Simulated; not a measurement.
# S4Cs2FeC, PBEsol: a self-consistent calculation at fixed positions

Program: an electronic-structure code (development build), plane waves with its own PAW datasets. The cell is a crystal's, with a point defect. It was generated, and needn't be a real material.

## Input

Lengths are in Å, energies in eV and positions fractional. Keys for the starting density, mixing and convergence are left out.

```yaml
crystal:
  lattice:
    - [-0.065189, -0.097098, 5.558953]
    - [7.214539, -0.001004, -0.085757]
    - [3.639025, 6.07305, -2.929126]
  atoms:
    - { symbol: S, position: [0.99446, 0.2454, 0.989452] }
    - { symbol: S, position: [0.004833, 0.751703, 0.997496] }
    - { symbol: Cs, position: [0.327349, 0.669215, 0.658702] }
    - { symbol: Cs, position: [0.675558, 0.318138, 0.345799] }
    - { symbol: Fe, position: [0.249678, 0.992725, 0.000285] }
    - { symbol: C, position: [0.763912, 0.007448, 0.993451] }
    - { symbol: S, position: [0.656117, 0.846705, 0.305089] }
    - { symbol: S, position: [0.36118, 0.152111, 0.699626] }
kpoints:
  mp_grid: { grid: [4, 3, 3], shift: [0.5, 0.5, 0.0] }
magnetization:
  spin_polarized: false
scf:
  occupations: { method: methfessel_paxton, width: 0.1753 }
  lower_state_search: "off"
hamiltonian:
  pseudopotentials: { kind: paw }
  xc: pbesol
basis:
  ecutwfc: 420
```

## Result

- Free energy: -19405.8098 eV per cell, -2425.7262 eV per atom (its zero depends on the PAW datasets)
- Energy extrapolated to zero smearing: -19405.8090 eV per cell
- Valence electrons: 62
- k-points at the start of the run: 18
- Spin: not polarised

Electrons near each atom are the smooth valence density's integral over a sphere (radii in Å: S 1.32, Cs 1.40, Fe 1.40, C 1.06). The spheres may overlap, only waves up to 11 Å⁻¹ are summed, and the values aren't ionic charges.

| Atom | Electrons |
|---|---|
| S 1 | 5.18 |
| S 2 | 5.17 |
| Cs 3 | 6.68 |
| Cs 4 | 6.68 |
| Fe 5 | 15.79 |
| C 6 | 3.16 |
| S 7 | 5.15 |
| S 8 | 5.16 |

Long-wave Fourier components of the smooth valence density, as its integral over the cell times exp(-iG·r), in electrons:

| h k l | d, Å | Re | Im |
|---|---|---|---|
| 0 1 0 | 6.191 | 17.9 | 0.34 |
| 0 1 1 | 6.186 | 17.8 | 0.40 |
| 0 0 1 | 6.022 | 17.2 | 0.65 |
| 1 0 -1 | 5.113 | -1.25 | -11.0 |
| 1 0 0 | 4.978 | -1.42 | -10.4 |
| 1 -1 -1 | 4.452 | 1.81 | -10.5 |
| 1 1 0 | 4.352 | 3.41 | -9.76 |
| 1 -1 -2 | 3.628 | -1.91 | -9.94 |
| 0 2 1 | 3.607 | 22.9 | 1.08 |
| 1 1 -1 | 3.575 | -0.92 | -10.2 |
| 1 -1 0 | 3.534 | -3.08 | -9.76 |
| 0 1 -1 | 3.509 | 16.3 | 0.74 |
| 0 1 2 | 3.507 | 16.8 | 0.90 |
| 1 1 1 | 3.481 | -1.02 | -10.0 |

This state isn't known to be the ground state.
